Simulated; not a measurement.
# Sn2H8, r2SCAN: a self-consistent calculation at fixed positions

Program: an electronic-structure code (development build), plane waves with its own PAW datasets. The cell matches entry 2104156 of the Crystallography Open Database, at 1.030 times its volume per atom.

## Input

Lengths are in Å, energies in eV and positions fractional. Keys for the starting density, mixing and convergence are left out.

```yaml
crystal:
  lattice:
    - [0.0, 4.592545, 0.0]
    - [4.481171, -2.296273, 0.0]
    - [-0.154709, 2.296273, -7.713396]
  atoms:
    - { symbol: Sn, position: [0.9258, 0.75, 0.75] }
    - { symbol: Sn, position: [0.0742, 0.25, 0.25] }
    - { symbol: H, position: [0.9698, 0.4509, 0.8035] }
    - { symbol: H, position: [0.3224, 0.0491, 0.6965] }
    - { symbol: H, position: [0.0302, 0.5491, 0.1965] }
    - { symbol: H, position: [0.6776, 0.9509, 0.3035] }
    - { symbol: H, position: [0.7493, 0.6467, 0.5765] }
    - { symbol: H, position: [0.6791, 0.8533, 0.9235] }
    - { symbol: H, position: [0.2507, 0.3533, 0.4235] }
    - { symbol: H, position: [0.3209, 0.1467, 0.0765] }
kpoints:
  mp_grid: { grid: [5, 4, 3], shift: [0.0, 0.5, 0.0] }
magnetization:
  spin_polarized: false
scf:
  occupations: { method: fermi_dirac }
  lower_state_search: "off"
hamiltonian:
  pseudopotentials: { kind: paw }
  xc: r2scan
basis:
  ecutwfc: 500
```

## Result

- Free energy: -12202.2706 eV per cell, -1220.2271 eV per atom (its zero depends on the PAW datasets)
- Energy extrapolated to zero smearing: -12202.2706 eV per cell
- Valence electrons: 36
- k-points at the start of the run: 30
- Spin: not polarised

Electrons near each atom are the smooth valence density's integral over a sphere (radii in Å: Sn 1.40, H 0.66). The spheres may overlap, only waves up to 11 Å⁻¹ are summed, and the values aren't ionic charges.

| Atom | Electrons |
|---|---|
| Sn 1 | 12.55 |
| Sn 2 | 12.55 |
| H 3 | 0.65 |
| H 4 | 0.65 |
| H 5 | 0.65 |
| H 6 | 0.65 |
| H 7 | 0.66 |
| H 8 | 0.66 |
| H 9 | 0.66 |
| H 10 | 0.66 |

Long-wave Fourier components of the smooth valence density, as its integral over the cell times exp(-iG·r), in electrons:

| h k l | d, Å | Re | Im |
|---|---|---|---|
| 1 0 0 | 3.960 | 17.9 | 0.00 |
| 1 -1 1 | 3.960 | 17.9 | 0.00 |
| 1 0 1 | 3.942 | -9.05 | 0.00 |
| 1 -1 0 | 3.942 | 9.05 | 0.00 |
| 0 1 -1 | 3.908 | 20.6 | 0.00 |
| 0 0 2 | 3.857 | -20.2 | 0.00 |
| 0 1 1 | 3.841 | -19.1 | 0.00 |
| 1 0 -1 | 3.214 | 8.17 | 0.00 |
| 1 -1 2 | 3.214 | -8.17 | 0.00 |
| 1 0 2 | 3.185 | -17.2 | 0.00 |
| 1 -1 -1 | 3.185 | -17.2 | 0.00 |
| 1 1 0 | 2.478 | -10.3 | 0.00 |
| 1 -2 1 | 2.478 | 10.3 | 0.00 |
| 1 0 -2 | 2.473 | -12.2 | 0.00 |

This state isn't known to be the ground state.
